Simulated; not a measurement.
# S4Cu2Al2, a composed functional: a self-consistent calculation at fixed positions

Program: an electronic-structure code (development build), plane waves with its own PAW datasets. The cell is a known structure type with other elements put in, at an estimated volume. It was generated, and needn't be a real material.

## Input

Lengths are in Å, energies in eV and positions fractional. Keys for the starting density, mixing and convergence are left out.

```yaml
crystal:
  lattice:
    - [0.0, 5.364284, 0.0]
    - [5.364284, 0.0, 0.0]
    - [2.682142, 2.682142, -5.215302]
  atoms:
    - { symbol: S, position: [0.375, 0.385, 0.75] }
    - { symbol: S, position: [0.615, 0.125, 0.25] }
    - { symbol: S, position: [0.875, 0.865, 0.75] }
    - { symbol: S, position: [0.135, 0.625, 0.25] }
    - { symbol: Cu, position: [0.0, 0.0, 0.0] }
    - { symbol: Cu, position: [0.75, 0.25, 0.5] }
    - { symbol: Al, position: [0.5, 0.5, 0.0] }
    - { symbol: Al, position: [0.25, 0.75, 0.5] }
kpoints:
  mp_grid: { grid: [4, 4, 4], shift: [0.0, 0.0, 0.5] }
magnetization:
  spin_polarized: false
scf:
  occupations: { method: fermi_dirac, width: 0.0392 }
  lower_state_search: "off"
hamiltonian:
  pseudopotentials: { kind: paw }
  xc: { exchange: r2scan, correlation: pbe }
basis:
  ecutwfc: 500
```

## Result

- Free energy: -17973.8218 eV per cell, -2246.7277 eV per atom (its zero depends on the PAW datasets)
- Energy extrapolated to zero smearing: -17973.8218 eV per cell
- Valence electrons: 68
- k-points at the start of the run: 11
- Spin: not polarised

Electrons near each atom are the smooth valence density's integral over a sphere (radii in Å: S 1.32, Cu 1.40, Al 1.40). The spheres may overlap, only waves up to 11 Å⁻¹ are summed, and the values aren't ionic charges.

| Atom | Electrons |
|---|---|
| S 1 | 5.58 |
| S 2 | 5.58 |
| S 3 | 5.58 |
| S 4 | 5.58 |
| Cu 5 | 18.70 |
| Cu 6 | 18.70 |
| Al 7 | 2.45 |
| Al 8 | 2.45 |

Long-wave Fourier components of the smooth valence density, as its integral over the cell times exp(-iG·r), in electrons:

| h k l | d, Å | Re | Im |
|---|---|---|---|
| 0 1 0 | 4.770 | 15.1 | -15.1 |
| 0 1 1 | 4.770 | 15.1 | 15.1 |
| 1 0 0 | 4.770 | 15.1 | 15.1 |
| 1 0 1 | 4.770 | 15.1 | -15.1 |
| 1 1 0 | 3.068 | 30.4 | 11.1 |
| 1 1 2 | 3.068 | 30.4 | -11.1 |
| 1 -1 1 | 3.068 | 30.4 | 11.1 |
| 1 -1 -1 | 3.068 | 30.4 | -11.1 |
| 0 1 2 | 2.918 | 14.3 | -14.3 |
| 0 1 -1 | 2.918 | 14.3 | 14.3 |
| 1 0 2 | 2.918 | 14.3 | 14.3 |
| 1 0 -1 | 2.918 | 14.3 | -14.3 |
| 0 2 1 | 2.682 | 19.7 | 0.00 |
| 2 0 1 | 2.682 | 19.7 | 0.00 |

This state isn't known to be the ground state.
